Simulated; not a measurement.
# Cl6Ir2, r2SCAN: a self-consistent calculation at fixed positions

Program: an electronic-structure code (development build), plane waves with its own PAW datasets. The cell is a known structure type with other elements put in, at an estimated volume. It was generated, and needn't be a real material.

## Input

Lengths are in Å, energies in eV and positions fractional. Keys for the starting density, mixing and convergence are left out.

```yaml
crystal:
  lattice:
    - [5.916728, 0.0, 0.0]
    - [2.958364, -5.156006, 0.0]
    - [1.909028, 0.0, -5.639966]
  atoms:
    - { symbol: Cl, position: [0.419, 0.656, 0.228] }
    - { symbol: Cl, position: [0.925, 0.656, 0.772] }
    - { symbol: Cl, position: [0.581, 0.344, 0.772] }
    - { symbol: Cl, position: [0.075, 0.344, 0.228] }
    - { symbol: Ir, position: [0.167, 0.666, 0.0] }
    - { symbol: Ir, position: [0.833, 0.334, 0.0] }
    - { symbol: Cl, position: [0.233, 0.0, 0.774] }
    - { symbol: Cl, position: [0.767, 0.0, 0.226] }
kpoints:
  mp_grid: { grid: [4, 4, 3], shift: [0.0, 0.0, 0.0] }
magnetization:
  spin_polarized: false
scf:
  occupations: { method: fermi_dirac }
  lower_state_search: "off"
hamiltonian:
  pseudopotentials: { kind: paw }
  xc: r2scan
basis:
  ecutwfc: 500
```

## Result

- Free energy: -30404.1503 eV per cell, -3800.5188 eV per atom (its zero depends on the PAW datasets)
- Energy extrapolated to zero smearing: -30404.1503 eV per cell
- Valence electrons: 76
- k-points at the start of the run: 17
- Spin: not polarised

Electrons near each atom are the smooth valence density's integral over a sphere (radii in Å: Cl 1.28, Ir 1.40). The spheres may overlap, only waves up to 11 Å⁻¹ are summed, and the values aren't ionic charges.

| Atom | Electrons |
|---|---|
| Cl 1 | 6.35 |
| Cl 2 | 6.35 |
| Cl 3 | 6.35 |
| Cl 4 | 6.35 |
| Ir 5 | 16.22 |
| Ir 6 | 16.22 |
| Cl 7 | 6.32 |
| Cl 8 | 6.32 |

Long-wave Fourier components of the smooth valence density, as its integral over the cell times exp(-iG·r), in electrons:

| h k l | d, Å | Re | Im |
|---|---|---|---|
| 0 0 1 | 5.640 | 33.5 | 0.00 |
| 0 1 0 | 5.156 | -15.2 | 0.00 |
| 1 0 0 | 4.924 | 14.8 | 0.00 |
| 1 1 0 | 4.924 | 14.8 | 0.00 |
| 1 0 1 | 4.369 | 13.4 | 0.00 |
| 1 1 1 | 4.369 | 13.4 | 0.00 |
| 0 1 1 | 3.805 | -11.9 | 0.00 |
| 0 1 -1 | 3.805 | -11.9 | 0.00 |
| 1 0 -1 | 3.280 | 10.3 | 0.00 |
| 1 1 -1 | 3.280 | 10.3 | 0.00 |
| 1 2 0 | 2.930 | -19.0 | 0.00 |
| 1 -1 0 | 2.930 | -19.0 | 0.00 |
| 2 1 1 | 2.909 | 17.4 | 0.00 |
| 0 0 2 | 2.820 | 0.65 | 0.00 |

This state isn't known to be the ground state.
